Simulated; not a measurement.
# AsSc, PBE0 with spin-orbit coupling: a self-consistent calculation at fixed positions

Program: an electronic-structure code (development build), plane waves with its own PAW datasets. The cell is strained, with displaced atoms. It was generated, and needn't be a real material.

## Input

Lengths are in Å, energies in eV and positions fractional. Keys for the starting density, mixing and convergence are left out.

```yaml
crystal:
  lattice:
    - [0.013807, 2.691419, 2.635106]
    - [2.693057, 0.025091, 2.623823]
    - [2.717898, 2.704978, 0.000249]
  atoms:
    - { symbol: As, position: [0.534346, 0.534217, 0.524342] }
    - { symbol: Sc, position: [0.087843, 0.929803, 0.999704] }
kpoints:
  mp_grid: { grid: [4, 4, 4], shift: [0, 0, 0] }
magnetization:
  noncollinear: true
  spin_orbit: true
scf:
  occupations: { method: fermi_dirac, width: 0.0917 }
hamiltonian:
  pseudopotentials: { kind: paw_fr }
  xc: pbe0
basis:
  ecutwfc: 420
```

## Result

The hybrid ran on the mesh above. Its free energy and density were then corrected to a 6×6×6 mesh, by adding the change that a PBE run showed between the two meshes.

- Free energy: -6995.0752 eV per cell, -3497.5376 eV per atom (its zero depends on the PAW datasets)
- Valence electrons: 26
- k-points at the start of the run: 36
- Spin: spinor wavefunctions, with every site's spin moment under 0.01 μB

Electrons near each atom are the smooth valence density's integral over a sphere (radii in Å: As 1.40, Sc 1.40). The spheres may overlap, only waves up to 11 Å⁻¹ are summed, and the values aren't ionic charges.

| Atom | Electrons |
|---|---|
| As 1 | 14.52 |
| Sc 2 | 9.72 |

Long-wave Fourier components of the smooth valence density, as its integral over the cell times exp(-iG·r), in electrons:

| h k l | d, Å | Re | Im |
|---|---|---|---|
| 1 1 1 | 3.099 | -2.24 | 5.05 |
| 0 0 1 | 3.098 | -3.81 | 1.60 |
| 1 0 0 | 3.078 | -4.64 | -1.17 |
| 0 1 0 | 3.061 | -4.29 | 4.97 |
| 0 1 1 | 2.698 | 13.9 | -0.97 |
| 1 0 1 | 2.685 | 13.6 | -6.34 |
| 1 1 0 | 2.629 | 13.9 | -4.47 |
| 1 1 2 | 1.917 | 8.81 | -4.98 |
| 1 -1 0 | 1.890 | 8.74 | -3.12 |
| 1 0 -1 | 1.887 | 9.80 | -2.36 |
| 2 1 1 | 1.883 | 7.58 | -7.06 |
| 1 2 1 | 1.879 | 8.13 | -3.58 |
| 0 1 -1 | 1.875 | 9.96 | 1.16 |
| 0 1 2 | 1.630 | -2.21 | 3.99 |

This state isn't known to be the ground state.
